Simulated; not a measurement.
# CsClO4, a composed functional: a self-consistent calculation at fixed positions

Program: an electronic-structure code (development build), plane waves with its own PAW datasets. The cell is strained, with displaced atoms. It was generated, and needn't be a real material.

## Input

Lengths are in Å, energies in eV and positions fractional. Keys for the starting density, mixing and convergence are left out.

```yaml
crystal:
  lattice:
    - [0.003464, 3.956712, 3.952907]
    - [3.947564, -0.007474, 3.963845]
    - [3.93498, 3.955065, 0.005111]
  atoms:
    - { symbol: Cs, position: [0.49983, 0.516345, 0.492023] }
    - { symbol: Cl, position: [0.984853, 0.025799, 0.009521] }
    - { symbol: O, position: [0.136244, 0.135259, 0.098047] }
    - { symbol: O, position: [0.601413, 0.132264, 0.128004] }
    - { symbol: O, position: [0.124962, 0.123487, 0.634751] }
    - { symbol: O, position: [0.164851, 0.59517, 0.091252] }
kpoints:
  mp_grid: { grid: [4, 4, 4], shift: [0.5, 0.5, 0.5] }
magnetization:
  spin_polarized: false
scf:
  occupations: { method: fermi_dirac }
  lower_state_search: "off"
hamiltonian:
  pseudopotentials: { kind: paw }
  xc: { exchange: { rpw86: 0.13, slater: 0.87 }, correlation: pbesol }
basis:
  ecutwfc: 420
```

## Result

- Free energy: -8724.3227 eV per cell, -1454.0538 eV per atom (its zero depends on the PAW datasets)
- Energy extrapolated to zero smearing: -8724.2871 eV per cell
- Valence electrons: 40
- k-points at the start of the run: 32
- Spin: not polarised

Electrons near each atom are the smooth valence density's integral over a sphere (radii in Å: Cs 1.40, Cl 1.28, O 0.95). The spheres may overlap, only waves up to 11 Å⁻¹ are summed, and the values aren't ionic charges.

| Atom | Electrons |
|---|---|
| Cs 1 | 6.65 |
| Cl 2 | 7.15 |
| O 3 | 5.55 |
| O 4 | 5.39 |
| O 5 | 5.45 |
| O 6 | 5.27 |

Long-wave Fourier components of the smooth valence density, as its integral over the cell times exp(-iG·r), in electrons:

| h k l | d, Å | Re | Im |
|---|---|---|---|
| 0 1 0 | 4.575 | 5.64 | -8.72 |
| 1 1 1 | 4.563 | 6.19 | 7.67 |
| 1 0 0 | 4.558 | 4.95 | -8.67 |
| 0 0 1 | 4.556 | 8.16 | -6.26 |
| 1 0 1 | 3.960 | 8.85 | 0.37 |
| 1 1 0 | 3.956 | 8.04 | -0.72 |
| 0 1 1 | 3.939 | 7.24 | -1.35 |
| 0 1 -1 | 2.801 | 5.03 | -1.88 |
| 1 2 1 | 2.797 | 5.18 | -2.44 |
| 2 1 1 | 2.796 | 5.11 | -1.62 |
| 1 -1 0 | 2.796 | 5.46 | 1.90 |
| 1 1 2 | 2.789 | 4.88 | 0.79 |
| 1 0 -1 | 2.786 | 4.55 | -3.38 |
| 1 -1 1 | 2.390 | -3.82 | 5.92 |

This state isn't known to be the ground state.
